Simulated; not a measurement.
# ReO6MgSr2, revPBE: a self-consistent calculation at fixed positions

Program: an electronic-structure code (development build), plane waves with its own PAW datasets. The cell is strained, with displaced atoms. It was generated, and needn't be a real material.

## Input

Lengths are in Å, energies in eV and positions fractional. Keys for the starting density, mixing and convergence are left out.

```yaml
crystal:
  lattice:
    - [0.008689, 5.621101, 0.005566]
    - [5.728466, 0.008689, -0.009889]
    - [2.875611, 2.810937, -4.008824]
  atoms:
    - { symbol: Re, position: [0.00797, 0.975318, 0.01715] }
    - { symbol: O, position: [0.224154, 0.266272, 0.004058] }
    - { symbol: O, position: [0.261512, 0.771773, 0.002209] }
    - { symbol: O, position: [0.740153, 0.779147, 0.991217] }
    - { symbol: O, position: [0.75239, 0.258699, 0.996846] }
    - { symbol: Mg, position: [0.461835, 0.472725, 0.057355] }
    - { symbol: O, position: [0.230396, 0.247706, 0.495603] }
    - { symbol: O, position: [0.767069, 0.770254, 0.47872] }
    - { symbol: Sr, position: [0.747885, 0.251713, 0.483414] }
    - { symbol: Sr, position: [0.245302, 0.748591, 0.514095] }
kpoints:
  mp_grid: { grid: [4, 4, 5], shift: [0.0, 0.5, 0.5] }
magnetization:
  spin_polarized: false
scf:
  occupations: { method: fermi_dirac }
  lower_state_search: "off"
hamiltonian:
  pseudopotentials: { kind: paw }
  xc: revpbe
basis:
  ecutwfc: 420
```

## Result

- Free energy: -23321.4802 eV per cell, -2332.1480 eV per atom (its zero depends on the PAW datasets)
- Energy extrapolated to zero smearing: -23321.3949 eV per cell
- Valence electrons: 81
- k-points at the start of the run: 40
- Spin: not polarised

Electrons near each atom are the smooth valence density's integral over a sphere (radii in Å: Re 1.40, O 0.95, Mg 1.40, Sr 1.40). The spheres may overlap, only waves up to 11 Å⁻¹ are summed, and the values aren't ionic charges.

| Atom | Electrons |
|---|---|
| Re 1 | 14.34 |
| O 2 | 5.70 |
| O 3 | 5.78 |
| O 4 | 5.68 |
| O 5 | 5.66 |
| Mg 6 | 10.26 |
| O 7 | 5.74 |
| O 8 | 5.73 |
| Sr 9 | 8.02 |
| Sr 10 | 8.01 |

Long-wave Fourier components of the smooth valence density, as its integral over the cell times exp(-iG·r), in electrons:

| h k l | d, Å | Re | Im |
|---|---|---|---|
| 0 1 1 | 4.668 | 2.16 | 1.94 |
| 0 1 0 | 4.652 | 4.27 | -0.12 |
| 1 0 0 | 4.606 | 4.57 | -2.39 |
| 1 0 1 | 4.598 | 2.78 | -0.51 |
| 1 1 1 | 4.018 | 16.0 | -0.87 |
| 0 0 1 | 4.007 | 15.7 | -4.67 |
| 1 -1 0 | 4.006 | 15.6 | 0.93 |
| 0 2 1 | 2.864 | 14.8 | 5.23 |
| 1 1 2 | 2.839 | 13.8 | -4.82 |
| 1 -1 -1 | 2.838 | 13.5 | 4.08 |
| 1 1 0 | 2.836 | 13.8 | 3.27 |
| 1 -1 1 | 2.827 | 13.4 | -3.56 |
| 2 0 1 | 2.811 | 14.2 | -0.81 |
| 1 2 2 | 2.436 | 0.53 | 1.03 |

This state isn't known to be the ground state.
